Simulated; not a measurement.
# Pb2W2O8, r2SCAN: a self-consistent calculation at fixed positions

Program: an electronic-structure code (development build), plane waves with its own PAW datasets. The cell is disordered. It was generated, and needn't be a real material.

## Input

Lengths are in Å, energies in eV and positions fractional. Keys for the starting density, mixing and convergence are left out.

```yaml
crystal:
  lattice:
    - [4.817125, -0.554904, -0.607094]
    - [0.448873, 5.943955, -0.541272]
    - [0.170862, 0.436, 6.459662]
  atoms:
    - { symbol: Pb, position: [0.833525, 0.223711, 0.177706] }
    - { symbol: Pb, position: [0.585327, 0.861847, 0.861219] }
    - { symbol: W, position: [0.376075, 0.373955, 0.46084] }
    - { symbol: W, position: [0.886077, 0.73656, 0.371279] }
    - { symbol: O, position: [0.673683, 0.306832, 0.809543] }
    - { symbol: O, position: [0.50269, 0.541488, 0.106659] }
    - { symbol: O, position: [0.443734, 0.934129, 0.476725] }
    - { symbol: O, position: [0.287171, 0.511566, 0.835587] }
    - { symbol: O, position: [0.066395, 0.238412, 0.847768] }
    - { symbol: O, position: [0.158437, 0.001168, 0.657857] }
    - { symbol: O, position: [0.097888, 0.930288, 0.94841] }
    - { symbol: O, position: [0.854729, 0.194716, 0.569932] }
kpoints:
  mp_grid: { grid: [4, 3, 3], shift: [0.0, 0.5, 0.5] }
magnetization:
  spin_polarized: false
scf:
  occupations: { method: fermi_dirac }
  lower_state_search: "off"
hamiltonian:
  pseudopotentials: { kind: paw }
  xc: r2scan
basis:
  ecutwfc: 500
```

## Result

- Free energy: -49147.5974 eV per cell, -4095.6331 eV per atom (its zero depends on the PAW datasets)
- Energy extrapolated to zero smearing: -49147.4077 eV per cell
- Valence electrons: 104
- k-points at the start of the run: 19
- Spin: not polarised

Electrons near each atom are the smooth valence density's integral over a sphere (radii in Å: Pb 1.40, W 1.40, O 0.95). The spheres may overlap, only waves up to 11 Å⁻¹ are summed, and the values aren't ionic charges.

| Atom | Electrons |
|---|---|
| Pb 1 | 11.91 |
| Pb 2 | 11.80 |
| W 3 | 11.60 |
| W 4 | 11.64 |
| O 5 | 5.34 |
| O 6 | 5.38 |
| O 7 | 5.37 |
| O 8 | 5.29 |
| O 9 | 5.26 |
| O 10 | 5.33 |
| O 11 | 5.38 |
| O 12 | 5.35 |

Long-wave Fourier components of the smooth valence density, as the integral over the cell of the density times exp(-iG·r), in electrons:

| h k l | d, Å | Re | Im |
|---|---|---|---|
| 0 0 1 | 6.439 | -2.54 | 6.13 |
| 0 1 0 | 5.981 | 5.31 | -8.76 |
| 1 0 0 | 4.857 | -2.05 | 6.38 |
| 0 1 -1 | 4.436 | -0.94 | -7.35 |
| 0 1 1 | 4.330 | 2.08 | 10.4 |
| 1 0 -1 | 4.092 | -10.8 | 9.29 |
| 1 -1 0 | 3.827 | 7.60 | 10.3 |
| 1 1 0 | 3.716 | 11.5 | -1.69 |
| 1 0 1 | 3.694 | 10.2 | -0.17 |
| 1 -1 -1 | 3.393 | 3.58 | 12.5 |
| 1 1 -1 | 3.362 | 2.42 | -8.25 |
| 0 0 2 | 3.219 | 3.40 | 16.3 |
| 1 -1 1 | 3.196 | -8.67 | 8.69 |
| 1 1 1 | 3.092 | 16.1 | -9.94 |

This state isn't known to be the ground state.
